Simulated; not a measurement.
# KO2Gd, a composed functional: a self-consistent calculation at fixed positions

Program: an electronic-structure code (development build), plane waves with its own PAW datasets. The cell is a known structure type with other elements put in, at an estimated volume. It was generated, and needn't be a real material.

## Input

Lengths are in Å, energies in eV and positions fractional. Keys for the starting density, mixing and convergence are left out.

```yaml
crystal:
  lattice:
    - [1.817924, 3.148735, 0.0]
    - [-1.817924, 3.148735, 0.0]
    - [0.0, -2.099153, 6.20958]
  atoms:
    - { symbol: K, position: [0.0, 0.0, 0.0], spin: 0.0 }
    - { symbol: O, position: [0.23, 0.23, 0.69], spin: 0.0 }
    - { symbol: O, position: [0.77, 0.77, 0.31], spin: 0.0 }
    - { symbol: Gd, position: [0.5, 0.5, 0.5], spin: 7.0 }
kpoints:
  mp_grid: { grid: [4, 4, 2], shift: [0, 0, 0] }
magnetization:
  spin_polarized: true
scf:
  occupations: { method: gaussian, width: 0.0272 }
hamiltonian:
  pseudopotentials: { kind: paw }
  xc:
    exchange: pbe
    correlation: pbe
    exx: { coeff: 0.472, omega: 0.197 }
basis:
  ecutwfc: 420
```

## Result

The hybrid ran on the mesh above. Its free energy and density were then corrected to a 6×6×3 mesh, by adding the change that a PBE run showed between the two meshes.

- Free energy: -12016.9011 eV per cell, -3004.2253 eV per atom (its zero depends on the PAW datasets)
- Valence electrons: 39
- k-points at the start of the run: 14
- Spin: collinear
- Total spin moment of the cell: about 7.0 μB

Electrons near each atom are the smooth valence density's integral over a sphere (radii in Å: K 1.40, O 0.95, Gd 1.40). The spheres may overlap, only waves up to 11 Å⁻¹ are summed, and the values aren't ionic charges. The spin moments are the program's own, from other spheres that don't overlap.

| Atom | Electrons | Spin moment, μB |
|---|---|---|
| K 1 | 7.87 | 0.00 |
| O 2 | 5.70 | -0.03 |
| O 3 | 5.70 | -0.03 |
| Gd 4 | 15.60 | 6.94 |

Long-wave Fourier components of the smooth valence density, as its integral over the cell times exp(-iG·r), in electrons:

| h k l | d, Å | Re | Im |
|---|---|---|---|
| 0 0 1 | 6.210 | -12.0 | 0.00 |
| 0 0 2 | 3.105 | 9.00 | 0.00 |
| 0 1 0 | 3.105 | -4.23 | 0.00 |
| 1 0 0 | 3.105 | -4.23 | 0.00 |
| 1 1 -1 | 3.105 | -4.23 | 0.00 |
| 0 1 -1 | 2.983 | 6.39 | 0.00 |
| 1 0 -1 | 2.983 | 6.39 | 0.00 |
| 1 1 0 | 2.983 | 6.39 | 0.00 |
| 0 1 1 | 2.608 | 20.9 | 0.00 |
| 1 0 1 | 2.608 | 20.9 | 0.00 |
| 1 1 -2 | 2.608 | 20.9 | 0.00 |
| 0 1 -2 | 2.405 | 0.04 | 0.00 |
| 1 0 -2 | 2.405 | 0.04 | 0.00 |
| 1 1 1 | 2.405 | 0.04 | 0.00 |

This state isn't known to be the ground state.
